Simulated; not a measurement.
# Bi2Ca4Cl2O6, PBE: a self-consistent calculation at fixed positions

Program: an electronic-structure code (development build), plane waves with its own PAW datasets. The cell is a known structure type with other elements put in, then strained and with its atoms displaced. It was generated, and needn't be a real material.

## Input

Lengths are in Å, energies in eV and positions fractional. Keys for the starting density, mixing and convergence are left out.

```yaml
crystal:
  lattice:
    - [3.915851, -0.023171, -0.028777]
    - [-1.977993, 3.269355, -0.123921]
    - [-0.138053, -0.766175, 18.293233]
  atoms:
    - { symbol: Bi, position: [0.674492, 0.332893, 0.754185] }
    - { symbol: Bi, position: [0.284523, 0.662172, 0.245464] }
    - { symbol: Ca, position: [0.321548, 0.694993, 0.608307] }
    - { symbol: Ca, position: [0.683395, 0.331531, 0.111439] }
    - { symbol: Ca, position: [0.332096, 0.650988, 0.896052] }
    - { symbol: Ca, position: [0.628196, 0.319416, 0.39436] }
    - { symbol: Cl, position: [0.002934, 0.000905, 0.490888] }
    - { symbol: Cl, position: [0.003977, 5.4e-05, 0.996795] }
    - { symbol: O, position: [0.685161, 0.288816, 0.635465] }
    - { symbol: O, position: [0.344435, 0.679149, 0.137761] }
    - { symbol: O, position: [0.702356, 0.346782, 0.86587] }
    - { symbol: O, position: [0.294806, 0.641766, 0.363628] }
    - { symbol: O, position: [0.350124, 0.676555, 0.748441] }
    - { symbol: O, position: [0.640028, 0.316479, 0.250663] }
kpoints:
  mp_grid: { grid: [5, 6, 1], shift: [0.5, 0.5, 0.0] }
magnetization:
  spin_polarized: false
scf:
  occupations: { method: cold, width: 0.0958 }
  lower_state_search: "off"
hamiltonian:
  pseudopotentials: { kind: paw }
  xc: pbe
basis:
  ecutwfc: 420
```

## Result

- Free energy: -37636.3912 eV per cell, -2688.3137 eV per atom (its zero depends on the PAW datasets)
- Energy extrapolated to zero smearing: -37636.3912 eV per cell
- Valence electrons: 120
- k-points at the start of the run: 15
- Spin: not polarised

Electrons near each atom are the smooth valence density's integral over a sphere (radii in Å: Bi 1.40, Ca 1.40, Cl 1.28, O 0.95). The spheres may overlap, only waves up to 11 Å⁻¹ are summed, and the values aren't ionic charges.

| Atom | Electrons |
|---|---|
| Bi 1 | 13.11 |
| Bi 2 | 13.19 |
| Ca 3 | 8.81 |
| Ca 4 | 8.64 |
| Ca 5 | 8.63 |
| Ca 6 | 8.64 |
| Cl 7 | 6.29 |
| Cl 8 | 6.28 |
| O 9 | 5.75 |
| O 10 | 5.79 |
| O 11 | 5.76 |
| O 12 | 5.70 |
| O 13 | 5.71 |
| O 14 | 5.72 |

Long-wave Fourier components of the smooth valence density, as its integral over the cell times exp(-iG·r), in electrons:

| h k l | d, Å | Re | Im |
|---|---|---|---|
| 0 0 1 | 18.243 | 0.62 | -0.61 |
| 0 0 2 | 9.121 | -21.2 | 0.70 |
| 0 0 3 | 6.081 | -1.82 | 0.09 |
| 0 0 4 | 4.561 | -5.06 | 3.94 |
| 0 0 5 | 3.648 | 2.57 | 0.46 |
| 1 -1 0 | 3.373 | -32.5 | -0.71 |
| 1 -1 1 | 3.335 | 4.12 | 0.72 |
| 1 0 0 | 3.334 | -23.7 | -1.54 |
| 1 0 -1 | 3.313 | 9.56 | 2.15 |
| 1 -1 -1 | 3.299 | -2.55 | 1.59 |
| 0 1 0 | 3.249 | -25.1 | -0.94 |
| 1 0 1 | 3.248 | -8.56 | 0.69 |
| 0 1 -1 | 3.246 | -7.46 | -0.26 |
| 1 -1 2 | 3.195 | 23.1 | 5.24 |

This state isn't known to be the ground state.
